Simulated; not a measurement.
# TmCdNi4, LDA: a self-consistent calculation at fixed positions

Program: an electronic-structure code (development build), plane waves with its own PAW datasets. The cell is a known structure type with other elements put in, then strained and with its atoms displaced. It was generated, and needn't be a real material.

## Input

Lengths are in Å, energies in eV and positions fractional. Keys for the starting density, mixing and convergence are left out.

```yaml
crystal:
  lattice:
    - [-0.02339, 3.464099, 3.469579]
    - [3.467576, -0.003729, 3.449918]
    - [3.494734, 3.471596, -0.030887]
  atoms:
    - { symbol: Tm, position: [0.763747, 0.732648, 0.710367] }
    - { symbol: Cd, position: [0.994376, 0.026165, 0.998323] }
    - { symbol: Ni, position: [0.385877, 0.38934, 0.357988] }
    - { symbol: Ni, position: [0.879125, 0.378109, 0.371704] }
    - { symbol: Ni, position: [0.372589, 0.357532, 0.883099] }
    - { symbol: Ni, position: [0.38726, 0.877388, 0.38952] }
kpoints:
  mp_grid: { grid: [5, 5, 5], shift: [0.0, 0.0, 0.5] }
magnetization:
  spin_polarized: false
scf:
  occupations: { method: gaussian, width: 0.0769 }
  lower_state_search: "off"
hamiltonian:
  pseudopotentials: { kind: paw }
  xc: lda
basis:
  ecutwfc: 420
```

## Result

- Free energy: -43894.7014 eV per cell, -7315.7836 eV per atom (its zero depends on the PAW datasets)
- Energy extrapolated to zero smearing: -43894.6563 eV per cell
- Valence electrons: 115
- k-points at the start of the run: 63
- Spin: not polarised

Electrons near each atom are the smooth valence density's integral over a sphere (radii in Å: Tm 1.40, Cd 1.40, Ni 1.38). The spheres may overlap, only waves up to 11 Å⁻¹ are summed, and the values aren't ionic charges.

| Atom | Electrons |
|---|---|
| Tm 1 | 21.10 |
| Cd 2 | 18.87 |
| Ni 3 | 17.87 |
| Ni 4 | 17.90 |
| Ni 5 | 17.84 |
| Ni 6 | 17.89 |

Long-wave Fourier components of the smooth valence density, as its integral over the cell times exp(-iG·r), in electrons:

| h k l | d, Å | Re | Im |
|---|---|---|---|
| 0 0 1 | 4.043 | -9.30 | -4.64 |
| 1 0 0 | 4.031 | -5.34 | -1.72 |
| 0 1 0 | 4.001 | -7.76 | -6.14 |
| 1 1 1 | 3.995 | 0.03 | 2.90 |
| 0 1 1 | 3.493 | -2.37 | -8.17 |
| 1 1 0 | 3.475 | -3.98 | -2.50 |
| 1 0 1 | 3.470 | -0.84 | -2.30 |
| 1 0 -1 | 2.481 | 24.5 | -6.50 |
| 1 1 2 | 2.463 | 23.0 | 1.33 |
| 1 -1 0 | 2.460 | 24.7 | -0.45 |
| 0 1 -1 | 2.459 | 24.9 | -9.67 |
| 2 1 1 | 2.451 | 24.6 | 1.61 |
| 1 2 1 | 2.446 | 23.8 | 7.70 |
| 0 1 2 | 2.114 | 34.9 | -24.3 |

This state isn't known to be the ground state.
